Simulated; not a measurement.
# Pb2Br2F2, a composed functional: a self-consistent calculation at fixed positions

Program: an electronic-structure code (development build), plane waves with its own PAW datasets. The cell matches entry 1010469 of the Crystallography Open Database, at 1.009 times its volume per atom.

## Input

Lengths are in Å, energies in eV and positions fractional. Keys for the starting density, mixing and convergence are left out.

```yaml
crystal:
  lattice:
    - [4.192897, 0.0, 0.0]
    - [0.0, 4.192897, 0.0]
    - [0.0, 0.0, 7.613419]
  atoms:
    - { symbol: Pb, position: [0.0, 0.5, 0.195] }
    - { symbol: Pb, position: [0.5, 0.0, 0.805] }
    - { symbol: Br, position: [0.0, 0.5, 0.65] }
    - { symbol: Br, position: [0.5, 0.0, 0.35] }
    - { symbol: F, position: [0.5, 0.5, 0.0] }
    - { symbol: F, position: [0.0, 0.0, 0.0] }
kpoints:
  mp_grid: { grid: [4, 4, 3], shift: [0.5, 0.5, 0.5] }
magnetization:
  spin_polarized: false
scf:
  occupations: { method: fermi_dirac }
  lower_state_search: "off"
hamiltonian:
  pseudopotentials: { kind: paw }
  xc: { exchange: { rpw86: 0.36, slater: 0.64 }, correlation: pbesol }
basis:
  ecutwfc: 420
```

## Result

- Free energy: -30430.6261 eV per cell, -5071.7710 eV per atom (its zero depends on the PAW datasets)
- Energy extrapolated to zero smearing: -30430.6261 eV per cell
- Valence electrons: 56
- k-points at the start of the run: 6
- Spin: not polarised

Electrons near each atom are the smooth valence density's integral over a sphere (radii in Å: Pb 1.40, Br 1.40, F 0.96). The spheres may overlap, only waves up to 11 Å⁻¹ are summed, and the values aren't ionic charges.

| Atom | Electrons |
|---|---|
| Pb 1 | 11.74 |
| Pb 2 | 11.74 |
| Br 3 | 6.02 |
| Br 4 | 6.02 |
| F 5 | 6.63 |
| F 6 | 6.63 |

Long-wave Fourier components of the smooth valence density, as its integral over the cell times exp(-iG·r), in electrons:

| h k l | d, Å | Re | Im |
|---|---|---|---|
| 0 0 1 | 7.613 | 14.7 | 0.00 |
| 0 0 2 | 3.807 | -4.43 | 0.00 |
| 0 1 1 | 3.673 | 0.00 | 10.3 |
| 0 1 -1 | 3.673 | 0.00 | -10.3 |
| 1 0 1 | 3.673 | 0.00 | -10.3 |
| 1 0 -1 | 3.673 | 0.00 | 10.3 |
| 1 1 0 | 2.965 | -9.34 | 0.00 |
| 1 -1 0 | 2.965 | -9.34 | 0.00 |
| 0 1 2 | 2.818 | 0.00 | 13.6 |
| 0 1 -2 | 2.818 | 0.00 | -13.6 |
| 1 0 2 | 2.818 | 0.00 | -13.6 |
| 1 0 -2 | 2.818 | 0.00 | 13.6 |
| 1 1 1 | 2.763 | 8.65 | 0.00 |
| 1 1 -1 | 2.763 | 8.65 | 0.00 |

This state isn't known to be the ground state.
